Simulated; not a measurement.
# Ba12Sn4O4, r2SCAN: a self-consistent calculation at fixed positions

Program: an electronic-structure code (development build), plane waves with its own PAW datasets. The cell is disordered. It was generated, and needn't be a real material.

## Input

Lengths are in Å, energies in eV and positions fractional. Keys for the starting density, mixing and convergence are left out.

```yaml
crystal:
  lattice:
    - [10.963306, -0.80358, 1.155483]
    - [0.651277, 7.630207, 1.19373]
    - [-1.109474, 0.916659, 8.629958]
  atoms:
    - { symbol: Ba, position: [0.927276, 0.084136, 0.576799] }
    - { symbol: Ba, position: [0.217944, 0.054416, 0.975934] }
    - { symbol: Ba, position: [0.772182, 0.759103, 0.871214] }
    - { symbol: Ba, position: [0.999068, 0.427821, 0.788177] }
    - { symbol: Ba, position: [0.577678, 0.547364, 0.316988] }
    - { symbol: Ba, position: [0.405935, 0.8571, 0.71902] }
    - { symbol: Ba, position: [0.056045, 0.647397, 0.112284] }
    - { symbol: Ba, position: [0.385782, 0.350812, 0.650739] }
    - { symbol: Ba, position: [0.674157, 0.296815, 0.022567] }
    - { symbol: Ba, position: [0.346858, 0.453605, 0.040825] }
    - { symbol: Ba, position: [0.630192, 0.982627, 0.409471] }
    - { symbol: Ba, position: [0.147474, 0.765592, 0.478516] }
    - { symbol: Sn, position: [0.554881, 0.923084, 0.049553] }
    - { symbol: Sn, position: [0.850127, 0.404477, 0.281961] }
    - { symbol: Sn, position: [0.85557, 0.677264, 0.45809] }
    - { symbol: Sn, position: [0.726119, 0.379165, 0.648595] }
    - { symbol: O, position: [0.030442, 0.980077, 0.195962] }
    - { symbol: O, position: [0.574437, 0.572013, 0.778527] }
    - { symbol: O, position: [0.38008, 0.77501, 0.153388] }
    - { symbol: O, position: [0.548872, 0.650779, 0.980068] }
kpoints:
  mp_grid: { grid: [2, 3, 2], shift: [0.5, 0.5, 0.0] }
magnetization:
  spin_polarized: false
scf:
  occupations: { method: fermi_dirac, width: 0.0394 }
  lower_state_search: "off"
hamiltonian:
  pseudopotentials: { kind: paw }
  xc: r2scan
basis:
  ecutwfc: 500
```

## Result

- Free energy: -98002.4950 eV per cell, -4900.1247 eV per atom (its zero depends on the PAW datasets)
- Energy extrapolated to zero smearing: -98002.4520 eV per cell
- Valence electrons: 200
- k-points at the start of the run: 6
- Spin: not polarised

Electrons near each atom are the smooth valence density's integral over a sphere (radii in Å: Ba 1.40, Sn 1.40, O 0.95). The spheres may overlap, only waves up to 11 Å⁻¹ are summed, and the values aren't ionic charges.

| Atom | Electrons |
|---|---|
| Ba 1 | 7.41 |
| Ba 2 | 7.38 |
| Ba 3 | 7.39 |
| Ba 4 | 7.44 |
| Ba 5 | 7.46 |
| Ba 6 | 7.40 |
| Ba 7 | 7.42 |
| Ba 8 | 7.37 |
| Ba 9 | 7.44 |
| Ba 10 | 7.39 |
| Ba 11 | 7.40 |
| Ba 12 | 7.38 |
| Sn 13 | 12.26 |
| Sn 14 | 12.38 |
| Sn 15 | 12.36 |
| Sn 16 | 12.30 |
| O 17 | 5.43 |
| O 18 | 5.46 |
| O 19 | 5.48 |
| O 20 | 5.56 |

Long-wave Fourier components of the smooth valence density, as the integral over the cell of the density times exp(-iG·r), in electrons:

| h k l | d, Å | Re | Im |
|---|---|---|---|
| 1 0 0 | 11.041 | -11.5 | 32.7 |
| 0 0 1 | 8.478 | 7.87 | -1.13 |
| 0 1 0 | 7.510 | -21.8 | 20.4 |
| 1 0 -1 | 6.852 | -25.3 | -9.54 |
| 1 0 1 | 6.603 | -20.4 | -26.6 |
| 0 1 1 | 6.464 | 17.8 | -0.71 |
| 1 1 0 | 6.318 | 4.35 | -24.9 |
| 1 -1 0 | 6.107 | -9.60 | -13.1 |
| 1 1 1 | 5.584 | -4.09 | -9.29 |
| 1 -1 -1 | 5.573 | 2.02 | 5.39 |
| 2 0 0 | 5.520 | 7.14 | 2.34 |
| 0 1 -1 | 5.041 | -3.90 | 9.70 |
| 2 0 -1 | 4.709 | 13.6 | -10.3 |
| 1 1 -1 | 4.670 | -9.98 | -6.42 |

This state isn't known to be the ground state.
